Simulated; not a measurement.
# N2Ag2Bi2, PBE: a self-consistent calculation at fixed positions

Program: an electronic-structure code (development build), plane waves with its own PAW datasets. The cell is a known structure type with other elements put in, at an estimated volume. It was generated, and needn't be a real material.

## Input

Lengths are in Å, energies in eV and positions fractional. Keys for the starting density, mixing and convergence are left out.

```yaml
crystal:
  lattice:
    - [4.276318, 0.0, 0.0]
    - [-2.138159, 3.7034, 0.0]
    - [0.0, 0.0, 7.437075]
  atoms:
    - { symbol: "N", position: [0.0, 0.0, 0.0] }
    - { symbol: "N", position: [0.0, 0.0, 0.5] }
    - { symbol: Ag, position: [0.3333, 0.6667, 0.25] }
    - { symbol: Ag, position: [0.6666, 0.3333, 0.75] }
    - { symbol: Bi, position: [0.3333, 0.6667, 0.75] }
    - { symbol: Bi, position: [0.6666, 0.3333, 0.25] }
kpoints:
  mp_grid: { grid: [5, 5, 3], shift: [0.0, 0.0, 0.0] }
magnetization:
  spin_polarized: false
scf:
  occupations: { method: cold, width: 0.0628 }
  lower_state_search: "off"
hamiltonian:
  pseudopotentials: { kind: paw }
  xc: pbe
basis:
  ecutwfc: 420
```

## Result

- Free energy: -40730.2091 eV per cell, -6788.3682 eV per atom (its zero depends on the PAW datasets)
- Energy extrapolated to zero smearing: -40730.2086 eV per cell
- Valence electrons: 78
- k-points at the start of the run: 18
- Spin: not polarised

Electrons near each atom are the smooth valence density's integral over a sphere (radii in Å: N 1.02, Ag 1.40, Bi 1.40). The spheres may overlap, only waves up to 11 Å⁻¹ are summed, and the values aren't ionic charges.

| Atom | Electrons |
|---|---|
| N 1 | 4.26 |
| N 2 | 4.26 |
| Ag 3 | 18.39 |
| Ag 4 | 18.39 |
| Bi 5 | 12.95 |
| Bi 6 | 12.95 |

Long-wave Fourier components of the smooth valence density, as its integral over the cell times exp(-iG·r), in electrons:

| h k l | d, Å | Re | Im |
|---|---|---|---|
| 0 0 2 | 3.719 | -40.1 | 0.00 |
| 1 0 0 | 3.703 | -16.0 | -0.01 |
| 1 -1 0 | 3.703 | -16.0 | -0.01 |
| 0 1 0 | 3.703 | -16.0 | 0.00 |
| 1 0 1 | 3.315 | -8.36 | 0.00 |
| 1 0 -1 | 3.315 | 8.36 | 0.00 |
| 1 -1 1 | 3.315 | 8.36 | 0.00 |
| 1 -1 -1 | 3.315 | -8.36 | 0.00 |
| 0 1 1 | 3.315 | 8.36 | 0.00 |
| 0 1 -1 | 3.315 | -8.36 | 0.00 |
| 1 0 2 | 2.624 | 23.8 | 0.01 |
| 1 0 -2 | 2.624 | 23.8 | 0.01 |
| 1 -1 2 | 2.624 | 23.8 | 0.01 |
| 1 -1 -2 | 2.624 | 23.8 | 0.01 |

This state isn't known to be the ground state.
